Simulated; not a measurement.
# SeS3Ge4Er3, r2SCAN: a self-consistent calculation at fixed positions

Program: an electronic-structure code (development build), plane waves with its own PAW datasets. The cell is a crystal's, with a point defect. It was generated, and needn't be a real material.

## Input

Lengths are in Å, energies in eV and positions fractional. Keys for the starting density, mixing and convergence are left out.

```yaml
crystal:
  lattice:
    - [0.000454, -0.025463, 4.434069]
    - [0.063405, -7.059055, 0.040503]
    - [7.429322, 3.476076, -2.236533]
  atoms:
    - { symbol: Se, position: [0.311896, 0.12011, 0.63265] }
    - { symbol: S, position: [0.694834, 0.837096, 0.326079] }
    - { symbol: S, position: [0.318719, 0.540649, 0.659701] }
    - { symbol: S, position: [0.662409, 0.427683, 0.332616] }
    - { symbol: Ge, position: [0.566348, 0.856022, 0.999762] }
    - { symbol: Ge, position: [0.468125, 0.212268, 0.999755] }
    - { symbol: Ge, position: [0.205675, 0.705797, 0.41588] }
    - { symbol: Ge, position: [0.812256, 0.29326, 0.567686] }
    - { symbol: Er, position: [0.994138, 0.494205, 0.004173] }
    - { symbol: Er, position: [0.181823, 0.095623, 0.263902] }
    - { symbol: Er, position: [0.912613, 0.877096, 0.735863] }
kpoints:
  mp_grid: { grid: [4, 3, 3], shift: [0.5, 0.0, 0.0] }
magnetization:
  spin_polarized: false
scf:
  occupations: { method: fermi_dirac, width: 0.0113 }
  lower_state_search: standard
hamiltonian:
  pseudopotentials: { kind: paw }
  xc: r2scan
basis:
  ecutwfc: 500
```

## Result

- Free energy: -61701.9603 eV per cell, -5609.2691 eV per atom (its zero depends on the PAW datasets)
- Energy extrapolated to zero smearing: -61701.9322 eV per cell
- Valence electrons: 156
- k-points at the start of the run: 18
- Spin: not polarised

Electrons near each atom are the smooth valence density's integral over a sphere (radii in Å: Se 1.40, S 1.32, Ge 1.40, Er 1.40). The spheres may overlap, only waves up to 11 Å⁻¹ are summed, and the values aren't ionic charges.

| Atom | Electrons |
|---|---|
| Se 1 | 15.16 |
| S 2 | 5.32 |
| S 3 | 5.28 |
| S 4 | 5.33 |
| Ge 5 | 12.93 |
| Ge 6 | 13.00 |
| Ge 7 | 12.79 |
| Ge 8 | 12.85 |
| Er 9 | 19.93 |
| Er 10 | 19.96 |
| Er 11 | 19.95 |

Long-wave Fourier components of the smooth valence density, as its integral over the cell times exp(-iG·r), in electrons:

| h k l | d, Å | Re | Im |
|---|---|---|---|
| 0 0 1 | 7.460 | 1.81 | 4.53 |
| 0 1 0 | 6.425 | 18.5 | -7.11 |
| 0 1 -1 | 6.337 | -3.43 | -1.69 |
| 1 0 0 | 4.250 | 15.1 | -12.7 |
| 1 0 -1 | 4.250 | 9.30 | 4.78 |
| 0 1 1 | 4.100 | -12.4 | 6.19 |
| 0 1 -2 | 4.032 | -12.7 | -0.95 |
| 1 1 -1 | 3.774 | -13.9 | 6.87 |
| 1 -1 0 | 3.735 | -3.21 | -20.0 |
| 0 0 2 | 3.730 | 11.7 | -9.04 |
| 0 2 -1 | 3.529 | 37.5 | 15.1 |
| 1 1 0 | 3.381 | -20.0 | -1.21 |
| 1 1 -2 | 3.355 | -13.9 | -7.57 |
| 1 -1 -1 | 3.353 | -6.84 | 0.94 |

This state isn't known to be the ground state.
